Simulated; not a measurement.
# Sb2YIO4, PBE: a self-consistent calculation at fixed positions

Program: an electronic-structure code (development build), plane waves with its own PAW datasets. The cell is a known structure type with other elements put in, then strained and with its atoms displaced. It was generated, and needn't be a real material.

## Input

Lengths are in Å, energies in eV and positions fractional. Keys for the starting density, mixing and convergence are left out.

```yaml
crystal:
  lattice:
    - [3.925661, 0.013692, 0.014955]
    - [0.013692, 3.950806, -0.022257]
    - [0.036299, -0.054025, 9.430995]
  atoms:
    - { symbol: Sb, position: [0.498391, 0.529449, 0.76554] }
    - { symbol: Sb, position: [0.464162, 0.437463, 0.262752] }
    - { symbol: "Y", position: [0.004835, 0.003946, 0.995613] }
    - { symbol: I, position: [0.986801, 0.052941, 0.498544] }
    - { symbol: O, position: [0.452422, 0.98079, 0.870349] }
    - { symbol: O, position: [0.952454, 0.455489, 0.874897] }
    - { symbol: O, position: [0.498084, 0.008247, 0.146883] }
    - { symbol: O, position: [0.978895, 0.464938, 0.158815] }
kpoints:
  mp_grid: { grid: [5, 5, 2], shift: [0.5, 0.5, 0.5] }
magnetization:
  spin_polarized: false
scf:
  occupations: { method: fermi_dirac }
  lower_state_search: "off"
hamiltonian:
  pseudopotentials: { kind: paw }
  xc: pbe
basis:
  ecutwfc: 420
```

## Result

- Free energy: -26604.6324 eV per cell, -3325.5790 eV per atom (its zero depends on the PAW datasets)
- Energy extrapolated to zero smearing: -26604.6316 eV per cell
- Valence electrons: 82
- k-points at the start of the run: 25
- Spin: not polarised

Electrons near each atom are the smooth valence density's integral over a sphere (radii in Å: Sb 1.40, Y 1.40, I 1.40, O 0.95). The spheres may overlap, only waves up to 11 Å⁻¹ are summed, and the values aren't ionic charges.

| Atom | Electrons |
|---|---|
| Sb 1 | 13.00 |
| Sb 2 | 13.03 |
| Y 3 | 9.06 |
| I 4 | 15.09 |
| O 5 | 5.75 |
| O 6 | 5.73 |
| O 7 | 5.69 |
| O 8 | 5.67 |

Long-wave Fourier components of the smooth valence density, as its integral over the cell times exp(-iG·r), in electrons:

| h k l | d, Å | Re | Im |
|---|---|---|---|
| 0 0 1 | 9.430 | 8.99 | -1.17 |
| 0 0 2 | 4.715 | -5.48 | 5.31 |
| 0 1 0 | 3.950 | -1.29 | -8.51 |
| 1 0 0 | 3.925 | -1.69 | -1.03 |
| 0 1 -1 | 3.659 | 1.83 | 3.01 |
| 1 0 1 | 3.634 | -7.12 | -1.04 |
| 0 1 1 | 3.629 | -10.6 | 2.69 |
| 1 0 -1 | 3.614 | -4.04 | -0.18 |
| 0 0 3 | 3.143 | -21.1 | 4.16 |
| 0 1 -2 | 3.045 | 32.2 | 1.48 |
| 1 0 2 | 3.028 | 33.1 | 0.24 |
| 0 1 2 | 3.011 | 31.6 | -4.01 |
| 1 0 -2 | 3.006 | 31.3 | 4.96 |
| 1 1 0 | 2.794 | 13.0 | -4.72 |

This state isn't known to be the ground state.
